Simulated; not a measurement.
# GeCu2Na2O6, r2SCAN: a self-consistent calculation at fixed positions

Program: an electronic-structure code (development build), plane waves with its own PAW datasets. The cell is a known structure type with other elements put in, at an estimated volume. It was generated, and needn't be a real material.

## Input

Lengths are in Å, energies in eV and positions fractional. Keys for the starting density, mixing and convergence are left out.

```yaml
crystal:
  lattice:
    - [2.753833, 4.186855, 0.0]
    - [2.753833, -4.186855, 0.0]
    - [2.307507, 0.0, -5.246699]
  atoms:
    - { symbol: Ge, position: [0.0, 0.0, 0.0] }
    - { symbol: Cu, position: [0.66475, 0.33525, 0.0] }
    - { symbol: Cu, position: [0.33525, 0.66475, 0.0] }
    - { symbol: Na, position: [0.18392, 0.81608, 0.5] }
    - { symbol: Na, position: [0.81608, 0.18392, 0.5] }
    - { symbol: O, position: [0.3568, 0.0304, 0.7879] }
    - { symbol: O, position: [0.9696, 0.6432, 0.2121] }
    - { symbol: O, position: [0.6432, 0.9696, 0.2121] }
    - { symbol: O, position: [0.0304, 0.3568, 0.7879] }
    - { symbol: O, position: [0.7574, 0.7574, 0.836] }
    - { symbol: O, position: [0.2426, 0.2426, 0.164] }
kpoints:
  mp_grid: { grid: [4, 4, 4], shift: [0.5, 0.5, 0.5] }
magnetization:
  spin_polarized: false
scf:
  occupations: { method: fermi_dirac, width: 0.0705 }
  lower_state_search: "off"
hamiltonian:
  pseudopotentials: { kind: paw }
  xc: r2scan
basis:
  ecutwfc: 500
```

## Result

- Free energy: -23952.6584 eV per cell, -2177.5144 eV per atom (its zero depends on the PAW datasets)
- Energy extrapolated to zero smearing: -23952.6514 eV per cell
- Valence electrons: 106
- k-points at the start of the run: 20
- Spin: not polarised

Electrons near each atom are the smooth valence density's integral over a sphere (radii in Å: Ge 1.40, Cu 1.40, Na 1.40, O 0.95). The spheres may overlap, only waves up to 11 Å⁻¹ are summed, and the values aren't ionic charges.

| Atom | Electrons |
|---|---|
| Ge 1 | 14.78 |
| Cu 2 | 19.24 |
| Cu 3 | 19.24 |
| Na 4 | 8.61 |
| Na 5 | 8.61 |
| O 6 | 5.71 |
| O 7 | 5.71 |
| O 8 | 5.71 |
| O 9 | 5.71 |
| O 10 | 5.72 |
| O 11 | 5.72 |

Long-wave Fourier components of the smooth valence density, as its integral over the cell times exp(-iG·r), in electrons:

| h k l | d, Å | Re | Im |
|---|---|---|---|
| 0 0 1 | 5.247 | 41.0 | 0.00 |
| 0 1 0 | 4.319 | 4.90 | 0.00 |
| 1 0 0 | 4.319 | 4.90 | 0.00 |
| 1 -1 0 | 4.187 | -13.9 | 0.00 |
| 0 1 1 | 4.100 | -9.34 | 0.00 |
| 1 0 1 | 4.100 | -9.34 | 0.00 |
| 1 -1 1 | 3.273 | 7.75 | 0.00 |
| 1 -1 -1 | 3.273 | 7.75 | 0.00 |
| 0 1 -1 | 2.882 | -10.3 | 0.00 |
| 1 0 -1 | 2.882 | -10.3 | 0.00 |
| 1 1 1 | 2.744 | 26.4 | 0.00 |
| 0 1 2 | 2.692 | -6.25 | 0.00 |
| 1 0 2 | 2.692 | -6.25 | 0.00 |
| 0 0 2 | 2.623 | 30.0 | 0.00 |

This state isn't known to be the ground state.
